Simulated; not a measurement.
# BaB6, PBE: a self-consistent calculation at fixed positions

Program: an electronic-structure code (development build), plane waves with its own PAW datasets. The cell matches entry 1009052 of the Crystallography Open Database, at 1.043 times its volume per atom.

## Input

Lengths are in Å, energies in eV and positions fractional. Keys for the starting density, mixing and convergence are left out.

```yaml
crystal:
  lattice:
    - [4.328341, 0.0, 0.0]
    - [0.0, 4.328341, 0.0]
    - [0.0, 0.0, 4.328341]
  atoms:
    - { symbol: Ba, position: [0.0, 0.0, 0.0] }
    - { symbol: B, position: [0.207, 0.5, 0.5] }
    - { symbol: B, position: [0.5, 0.207, 0.5] }
    - { symbol: B, position: [0.793, 0.5, 0.5] }
    - { symbol: B, position: [0.5, 0.793, 0.5] }
    - { symbol: B, position: [0.5, 0.5, 0.207] }
    - { symbol: B, position: [0.5, 0.5, 0.793] }
kpoints:
  mp_grid: { grid: [4, 4, 4], shift: [0.0, 0.0, 0.0] }
magnetization:
  spin_polarized: false
scf:
  occupations: { method: fermi_dirac }
  lower_state_search: "off"
hamiltonian:
  pseudopotentials: { kind: paw }
  xc: pbe
basis:
  ecutwfc: 420
```

## Result

- Free energy: -6887.9633 eV per cell, -983.9948 eV per atom (its zero depends on the PAW datasets)
- Energy extrapolated to zero smearing: -6887.9539 eV per cell
- Valence electrons: 28
- k-points at the start of the run: 10
- Spin: not polarised

Electrons near each atom are the smooth valence density's integral over a sphere (radii in Å: Ba 1.40, B 1.15). The spheres may overlap, only waves up to 11 Å⁻¹ are summed, and the values aren't ionic charges.

| Atom | Electrons |
|---|---|
| Ba 1 | 7.41 |
| B 2 | 3.34 |
| B 3 | 3.34 |
| B 4 | 3.34 |
| B 5 | 3.34 |
| B 6 | 3.34 |
| B 7 | 3.34 |

Long-wave Fourier components of the smooth valence density, as its integral over the cell times exp(-iG·r), in electrons:

| h k l | d, Å | Re | Im |
|---|---|---|---|
| 0 0 1 | 4.328 | -1.60 | 0.00 |
| 0 1 0 | 4.328 | -1.60 | 0.00 |
| 1 0 0 | 4.328 | -1.60 | 0.00 |
| 0 1 1 | 3.061 | 4.89 | 0.00 |
| 0 1 -1 | 3.061 | 4.89 | 0.00 |
| 1 0 1 | 3.061 | 4.89 | 0.00 |
| 1 0 -1 | 3.061 | 4.89 | 0.00 |
| 1 1 0 | 3.061 | 4.89 | 0.00 |
| 1 -1 0 | 3.061 | 4.89 | 0.00 |
| 1 1 1 | 2.499 | 3.97 | 0.00 |
| 1 1 -1 | 2.499 | 3.97 | 0.00 |
| 1 -1 1 | 2.499 | 3.97 | 0.00 |
| 1 -1 -1 | 2.499 | 3.97 | 0.00 |
| 0 0 2 | 2.164 | 2.89 | 0.00 |

This state isn't known to be the ground state.
